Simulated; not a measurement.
# Sc2Te8, a composed functional: a self-consistent calculation at fixed positions

Program: an electronic-structure code (development build), plane waves with its own PAW datasets. The cell is disordered. It was generated, and needn't be a real material.

## Input

Lengths are in Å, energies in eV and positions fractional. Keys for the starting density, mixing and convergence are left out.

```yaml
crystal:
  lattice:
    - [6.550892, 0.585099, 1.027977]
    - [-0.321268, 6.705074, 0.645285]
    - [-0.056229, 0.665856, 7.013306]
  atoms:
    - { symbol: Sc, position: [0.848295, 0.630287, 0.705852] }
    - { symbol: Sc, position: [0.068301, 0.90302, 0.254918] }
    - { symbol: Te, position: [0.785255, 0.175805, 0.584052] }
    - { symbol: Te, position: [0.045889, 0.421698, 0.22538] }
    - { symbol: Te, position: [0.264812, 0.374709, 0.8136] }
    - { symbol: Te, position: [0.447094, 0.652229, 0.039469] }
    - { symbol: Te, position: [0.455155, 0.691501, 0.466674] }
    - { symbol: Te, position: [0.183299, 0.939613, 0.77723] }
    - { symbol: Te, position: [0.748478, 0.20714, 0.019128] }
    - { symbol: Te, position: [0.411108, 0.172307, 0.375458] }
kpoints:
  mp_grid: { grid: [3, 3, 3], shift: [0.5, 0.5, 0.5] }
magnetization:
  spin_polarized: false
scf:
  occupations: { method: fermi_dirac }
  lower_state_search: "off"
hamiltonian:
  pseudopotentials: { kind: paw }
  xc: { exchange: rpbe, correlation: pbe }
basis:
  ecutwfc: 420
```

## Result

- Free energy: -60191.0149 eV per cell, -6019.1015 eV per atom (its zero depends on the PAW datasets)
- Energy extrapolated to zero smearing: -60190.8694 eV per cell
- Valence electrons: 150
- k-points at the start of the run: 14
- Spin: not polarised

Electrons near each atom are the smooth valence density's integral over a sphere (radii in Å: Sc 1.40, Te 1.40). The spheres may overlap, only waves up to 11 Å⁻¹ are summed, and the values aren't ionic charges.

| Atom | Electrons |
|---|---|
| Sc 1 | 9.21 |
| Sc 2 | 9.24 |
| Te 3 | 14.00 |
| Te 4 | 13.99 |
| Te 5 | 14.01 |
| Te 6 | 14.03 |
| Te 7 | 14.01 |
| Te 8 | 14.01 |
| Te 9 | 14.00 |
| Te 10 | 13.98 |

Long-wave Fourier components of the smooth valence density, as its integral over the cell times exp(-iG·r), in electrons:

| h k l | d, Å | Re | Im |
|---|---|---|---|
| 0 0 1 | 6.843 | -1.14 | 1.71 |
| 0 1 0 | 6.619 | -4.46 | -13.0 |
| 1 0 0 | 6.575 | -3.84 | -15.2 |
| 0 1 1 | 5.265 | -12.6 | 1.55 |
| 1 0 1 | 5.132 | 4.36 | 0.45 |
| 1 1 0 | 4.729 | 19.8 | -5.80 |
| 1 -1 0 | 4.603 | -9.20 | 12.1 |
| 1 0 -1 | 4.428 | 7.54 | -6.33 |
| 1 1 1 | 4.408 | 8.99 | 6.68 |
| 0 1 -1 | 4.373 | -7.85 | -4.30 |
| 1 -1 -1 | 3.865 | -6.81 | -0.89 |
| 1 -1 1 | 3.776 | 6.53 | 17.6 |
| 1 1 -1 | 3.520 | 9.28 | -3.93 |
| 0 0 2 | 3.421 | -5.58 | 2.75 |

This state isn't known to be the ground state.
